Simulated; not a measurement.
# CdAg2, a composed functional: a self-consistent calculation at fixed positions

Program: an electronic-structure code (development build), plane waves with its own PAW datasets. The cell is a known structure type with other elements put in, at an estimated volume, with no exact symmetry. It was generated, and needn't be a real material.

## Input

Lengths are in Å, energies in eV and positions fractional. Keys for the starting density, mixing and convergence are left out.

```yaml
crystal:
  lattice:
    - [2.33860902, 4.04095206, 0.00303616]
    - [-2.35945054, 4.05298417, -0.00401136]
    - [0.00488687, -0.00038988, 3.25103428]
  atoms:
    - { symbol: Cd, position: [0.97925, 0.052873, 0.955114] }
    - { symbol: Ag, position: [0.333496, 0.345473, 0.512337] }
    - { symbol: Ag, position: [0.687239, 0.675962, 0.500833] }
kpoints:
  mp_grid: { grid: [5, 5, 6], shift: [0.0, 0.0, 0.0] }
magnetization:
  spin_polarized: false
scf:
  occupations: { method: tetrahedron }
  lower_state_search: "off"
hamiltonian:
  pseudopotentials: { kind: paw }
  xc: { exchange: { pbe: 0.72, rpw86: 0.28 }, correlation: pbesol }
basis:
  ecutwfc: 420
```

## Result

- Free energy: -23501.3084 eV per cell, -7833.7695 eV per atom (its zero depends on the PAW datasets)
- Valence electrons: 58
- k-points at the start of the run: 76
- Spin: not polarised

Electrons near each atom are the smooth valence density's integral over a sphere (radii in Å: Cd 1.40, Ag 1.40). The spheres may overlap, only waves up to 11 Å⁻¹ are summed, and the values aren't ionic charges.

| Atom | Electrons |
|---|---|
| Cd 1 | 18.65 |
| Ag 2 | 18.06 |
| Ag 3 | 18.06 |

Long-wave Fourier components of the smooth valence density, as its integral over the cell times exp(-iG·r), in electrons:

| h k l | d, Å | Re | Im |
|---|---|---|---|
| 0 1 0 | 4.072 | -0.27 | -4.15 |
| 1 0 0 | 4.054 | 2.40 | 2.93 |
| 1 1 0 | 4.047 | -0.79 | -1.00 |
| 0 0 1 | 3.251 | -13.0 | 5.06 |
| 0 1 -1 | 2.544 | 20.1 | -7.09 |
| 1 0 1 | 2.539 | 21.2 | 3.63 |
| 0 1 1 | 2.537 | 23.5 | -1.87 |
| 1 1 -1 | 2.535 | 23.0 | -6.64 |
| 1 1 1 | 2.534 | 22.9 | -1.01 |
| 1 0 -1 | 2.533 | 20.6 | -2.00 |
| 1 -1 0 | 2.349 | 30.1 | 4.96 |
| 1 2 0 | 2.345 | 29.3 | -9.61 |
| 2 1 0 | 2.334 | 30.6 | -4.72 |
| 0 2 0 | 2.036 | -0.77 | -4.73 |

This state isn't known to be the ground state.
